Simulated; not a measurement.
# I2As6Cd4, PBE: a self-consistent calculation at fixed positions

Program: an electronic-structure code (development build), plane waves with its own PAW datasets. The cell is a crystal's, with a point defect. It was generated, and needn't be a real material.

## Input

Lengths are in Å, energies in eV and positions fractional. Keys for the starting density, mixing and convergence are left out.

```yaml
crystal:
  lattice:
    - [4.122375, 4.775202, -0.047467]
    - [4.09967, -4.755237, 0.093418]
    - [1.389759, 0.118239, -7.685666]
  atoms:
    - { symbol: I, position: [0.612078, 0.86016, 0.964422] }
    - { symbol: As, position: [0.871878, 0.615669, 0.465616] }
    - { symbol: Cd, position: [0.142856, 0.861934, 0.001025] }
    - { symbol: Cd, position: [0.848277, 0.138892, 0.497678] }
    - { symbol: Cd, position: [0.640609, 0.34355, 0.92361] }
    - { symbol: Cd, position: [0.347881, 0.629309, 0.416973] }
    - { symbol: I, position: [0.162756, 0.072487, 0.674519] }
    - { symbol: As, position: [0.08317, 0.163614, 0.189668] }
    - { symbol: As, position: [0.042126, 0.451114, 0.954407] }
    - { symbol: As, position: [0.462055, 0.041229, 0.451373] }
    - { symbol: As, position: [0.401578, 0.322333, 0.246754] }
    - { symbol: As, position: [0.313722, 0.413089, 0.738268] }
kpoints:
  mp_grid: { grid: [3, 3, 3], shift: [0.0, 0.0, 0.0] }
magnetization:
  spin_polarized: false
scf:
  occupations: { method: fermi_dirac }
  lower_state_search: "off"
hamiltonian:
  pseudopotentials: { kind: paw }
  xc: pbe
basis:
  ecutwfc: 420
```

## Result

- Free energy: -77176.1946 eV per cell, -6431.3496 eV per atom (its zero depends on the PAW datasets)
- Energy extrapolated to zero smearing: -77176.1470 eV per cell
- Valence electrons: 204
- k-points at the start of the run: 14
- Spin: not polarised

Electrons near each atom are the smooth valence density's integral over a sphere (radii in Å: I 1.40, As 1.40, Cd 1.40). The spheres may overlap, only waves up to 11 Å⁻¹ are summed, and the values aren't ionic charges.

| Atom | Electrons |
|---|---|
| I 1 | 15.11 |
| As 2 | 13.73 |
| Cd 3 | 18.83 |
| Cd 4 | 18.85 |
| Cd 5 | 18.73 |
| Cd 6 | 18.81 |
| I 7 | 15.38 |
| As 8 | 14.29 |
| As 9 | 14.22 |
| As 10 | 14.29 |
| As 11 | 14.37 |
| As 12 | 14.37 |

Long-wave Fourier components of the smooth valence density, as its integral over the cell times exp(-iG·r), in electrons:

| h k l | d, Å | Re | Im |
|---|---|---|---|
| 0 0 1 | 7.691 | -0.79 | -0.26 |
| 0 1 0 | 6.172 | 2.93 | -25.9 |
| 1 0 0 | 6.169 | 0.99 | -26.7 |
| 1 0 1 | 5.210 | 1.12 | 3.77 |
| 0 1 1 | 5.101 | -3.42 | 0.75 |
| 1 -1 0 | 4.764 | 5.86 | 2.06 |
| 0 1 -1 | 4.570 | -8.22 | 5.28 |
| 1 0 -1 | 4.493 | 9.29 | -4.50 |
| 1 -1 1 | 4.105 | 3.83 | -19.1 |
| 1 1 0 | 4.050 | 12.8 | 0.52 |
| 1 -1 -1 | 3.997 | -5.55 | -16.5 |
| 1 1 1 | 3.869 | 0.39 | -3.48 |
| 0 0 2 | 3.845 | 49.8 | 29.3 |
| 1 0 2 | 3.509 | -6.03 | 10.1 |

This state isn't known to be the ground state.
